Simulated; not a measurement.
# Ni6Sn5B2, PBE: a self-consistent calculation at fixed positions

Program: an electronic-structure code (development build), plane waves with its own PAW datasets. The cell is a known structure type with other elements put in, then strained and with its atoms displaced. It was generated, and needn't be a real material.

## Input

Lengths are in Å, energies in eV and positions fractional. Keys for the starting density, mixing and convergence are left out.

```yaml
crystal:
  lattice:
    - [6.383206, -0.059819, -0.022199]
    - [-3.243408, 5.519053, 0.060314]
    - [-0.018838, 0.048223, 5.428013]
  atoms:
    - { symbol: Ni, position: [0.253006, 0.01935, 0.266804] }
    - { symbol: Ni, position: [0.773514, 0.800124, 0.725851] }
    - { symbol: Ni, position: [0.020506, 0.29326, 0.247424] }
    - { symbol: Ni, position: [0.307753, 0.006768, 0.677726] }
    - { symbol: Ni, position: [0.758153, 0.724424, 0.261955] }
    - { symbol: Ni, position: [0.958946, 0.248223, 0.781289] }
    - { symbol: Sn, position: [0.308044, 0.638901, 0.510761] }
    - { symbol: Sn, position: [0.67403, 0.340911, 0.492324] }
    - { symbol: Sn, position: [0.051293, 0.687814, 0.022854] }
    - { symbol: Sn, position: [0.602499, 0.011348, 0.99609] }
    - { symbol: Sn, position: [0.418594, 0.389939, 0.990768] }
    - { symbol: B, position: [0.008395, 0.976357, 0.976103] }
    - { symbol: B, position: [0.01276, 0.027969, 0.526108] }
kpoints:
  mp_grid: { grid: [4, 4, 4], shift: [0.5, 0.5, 0.0] }
magnetization:
  spin_polarized: false
scf:
  occupations: { method: fermi_dirac }
  lower_state_search: "off"
hamiltonian:
  pseudopotentials: { kind: paw }
  xc: pbe
basis:
  ecutwfc: 420
```

## Result

- Free energy: -65469.3670 eV per cell, -5036.1052 eV per atom (its zero depends on the PAW datasets)
- Energy extrapolated to zero smearing: -65469.2875 eV per cell
- Valence electrons: 184
- k-points at the start of the run: 32
- Spin: not polarised

Electrons near each atom are the smooth valence density's integral over a sphere (radii in Å: Ni 1.38, Sn 1.40, B 1.15). The spheres may overlap, only waves up to 11 Å⁻¹ are summed, and the values aren't ionic charges.

| Atom | Electrons |
|---|---|
| Ni 1 | 18.27 |
| Ni 2 | 18.25 |
| Ni 3 | 17.76 |
| Ni 4 | 18.14 |
| Ni 5 | 17.92 |
| Ni 6 | 18.04 |
| Sn 7 | 12.29 |
| Sn 8 | 12.39 |
| Sn 9 | 12.76 |
| Sn 10 | 12.52 |
| Sn 11 | 12.37 |
| B 12 | 3.13 |
| B 13 | 2.96 |

Long-wave Fourier components of the smooth valence density, as its integral over the cell times exp(-iG·r), in electrons:

| h k l | d, Å | Re | Im |
|---|---|---|---|
| 1 -1 0 | 5.563 | 9.74 | -5.21 |
| 0 1 0 | 5.488 | 20.1 | -1.56 |
| 1 0 0 | 5.473 | 16.2 | -0.26 |
| 0 0 1 | 5.427 | 2.18 | -1.80 |
| 1 -1 -1 | 3.914 | 11.7 | 12.0 |
| 0 1 1 | 3.894 | 1.88 | 8.11 |
| 1 0 1 | 3.860 | -1.06 | -1.59 |
| 1 -1 1 | 3.856 | -6.71 | 0.91 |
| 1 0 -1 | 3.848 | 12.9 | 8.83 |
| 0 1 -1 | 3.825 | 0.82 | -13.3 |
| 1 -2 0 | 3.200 | -23.0 | -44.6 |
| 2 -1 0 | 3.191 | -21.0 | 46.8 |
| 1 1 0 | 3.149 | -20.2 | -24.4 |
| 2 -2 0 | 2.781 | -19.6 | -8.14 |

This state isn't known to be the ground state.
